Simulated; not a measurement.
# CdCN2, PBE: a self-consistent calculation at fixed positions

Program: an electronic-structure code (development build), plane waves with its own PAW datasets. The cell matches entry 7222161 of the Crystallography Open Database, at 0.996 times its volume per atom.

## Input

Lengths are in Å, energies in eV and positions fractional. Keys for the starting density, mixing and convergence are left out.

```yaml
crystal:
  lattice:
    - [3.527085, 0.0, 0.0]
    - [-1.763542, 3.05455, 0.0]
    - [0.0, -2.036363, 4.845467]
  atoms:
    - { symbol: Cd, position: [0.0, 0.0, 0.0] }
    - { symbol: C, position: [0.5, 0.0, 0.5] }
    - { symbol: "N", position: [0.4175, 0.835, 0.2525] }
    - { symbol: "N", position: [0.5825, 0.165, 0.7475] }
kpoints:
  mp_grid: { grid: [6, 6, 4], shift: [0.0, 0.0, 0.0] }
magnetization:
  spin_polarized: false
scf:
  occupations: { method: cold, width: 0.0401 }
  lower_state_search: "off"
hamiltonian:
  pseudopotentials: { kind: paw }
  xc: pbe
basis:
  ecutwfc: 420
```

## Result

- Free energy: -9272.8389 eV per cell, -2318.2097 eV per atom (its zero depends on the PAW datasets)
- Energy extrapolated to zero smearing: -9272.8389 eV per cell
- Valence electrons: 34
- k-points at the start of the run: 47
- Spin: not polarised

Electrons near each atom are the smooth valence density's integral over a sphere (radii in Å: Cd 1.40, C 1.06, N 1.02). The spheres may overlap, only waves up to 11 Å⁻¹ are summed, and the values aren't ionic charges.

| Atom | Electrons |
|---|---|
| Cd 1 | 18.66 |
| C 2 | 5.46 |
| N 3 | 5.40 |
| N 4 | 5.40 |

Long-wave Fourier components of the smooth valence density, as its integral over the cell times exp(-iG·r), in electrons:

| h k l | d, Å | Re | Im |
|---|---|---|---|
| 0 0 1 | 4.846 | 13.6 | 0.00 |
| 0 1 -1 | 2.989 | 5.27 | 0.00 |
| 1 0 0 | 2.989 | 5.27 | 0.00 |
| 1 -1 0 | 2.989 | 5.27 | 0.00 |
| 1 0 -1 | 2.816 | 18.2 | 0.00 |
| 1 -1 1 | 2.816 | 18.2 | 0.00 |
| 0 1 0 | 2.816 | 18.2 | 0.00 |
| 0 0 2 | 2.423 | 7.38 | 0.00 |
| 1 0 1 | 2.338 | 10.0 | 0.00 |
| 0 1 -2 | 2.338 | 10.0 | 0.00 |
| 1 -1 -1 | 2.338 | 10.0 | 0.00 |
| 1 0 -2 | 2.106 | 12.5 | 0.00 |
| 0 1 1 | 2.106 | 12.5 | 0.00 |
| 1 -1 2 | 2.106 | 12.5 | 0.00 |

This state isn't known to be the ground state.
